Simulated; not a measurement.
# LaAs, a composed functional: a self-consistent calculation at fixed positions

Program: an electronic-structure code (development build), plane waves with its own PAW datasets. The cell is a known structure type with other elements put in, at an estimated volume. It was generated, and needn't be a real material.

## Input

Lengths are in Å, energies in eV and positions fractional. Keys for the starting density, mixing and convergence are left out.

```yaml
crystal:
  lattice:
    - [0.0, 3.034337, 3.034337]
    - [3.034337, 0.0, 3.034337]
    - [3.034337, 3.034337, 0.0]
  atoms:
    - { symbol: La, position: [0.0, 0.0, 0.0] }
    - { symbol: As, position: [0.5, 0.5, 0.5] }
kpoints:
  mp_grid: { grid: [3, 3, 3], shift: [0, 0, 0] }
magnetization:
  spin_polarized: false
scf:
  occupations: { method: gaussian, width: 0.251 }
hamiltonian:
  pseudopotentials: { kind: paw }
  xc: { preset: r2scan0, exx: 0.388 }
basis:
  ecutwfc: 500
```

## Result

The hybrid ran on the mesh above. Its free energy and density were then corrected to a 5×5×5 mesh, by adding the change that an r2SCAN run showed between the two meshes.

- Free energy: -11131.7680 eV per cell, -5565.8840 eV per atom (its zero depends on the PAW datasets)
- Valence electrons: 26
- k-points at the start of the run: 4
- Spin: not polarised

Electrons near each atom are the smooth valence density's integral over a sphere (radii in Å: La 1.40, As 1.40). The spheres may overlap, only waves up to 11 Å⁻¹ are summed, and the values aren't ionic charges.

| Atom | Electrons |
|---|---|
| La 1 | 8.10 |
| As 2 | 14.32 |

Long-wave Fourier components of the smooth valence density, as its integral over the cell times exp(-iG·r), in electrons:

| h k l | d, Å | Re | Im |
|---|---|---|---|
| 0 1 0 | 3.504 | -6.22 | 0.00 |
| 1 0 0 | 3.504 | -6.22 | 0.00 |
| 1 1 1 | 3.504 | -6.22 | 0.00 |
| 0 0 1 | 3.504 | -6.22 | 0.00 |
| 0 1 1 | 3.034 | 14.3 | 0.00 |
| 1 0 1 | 3.034 | 14.3 | 0.00 |
| 1 1 0 | 3.034 | 14.3 | 0.00 |
| 0 1 -1 | 2.146 | 9.40 | 0.00 |
| 1 0 -1 | 2.146 | 9.40 | 0.00 |
| 1 1 2 | 2.146 | 9.40 | 0.00 |
| 1 2 1 | 2.146 | 9.40 | 0.00 |
| 1 -1 0 | 2.146 | 9.40 | 0.00 |
| 2 1 1 | 2.146 | 9.40 | 0.00 |
| 0 2 1 | 1.830 | -5.43 | 0.00 |

This state isn't known to be the ground state.
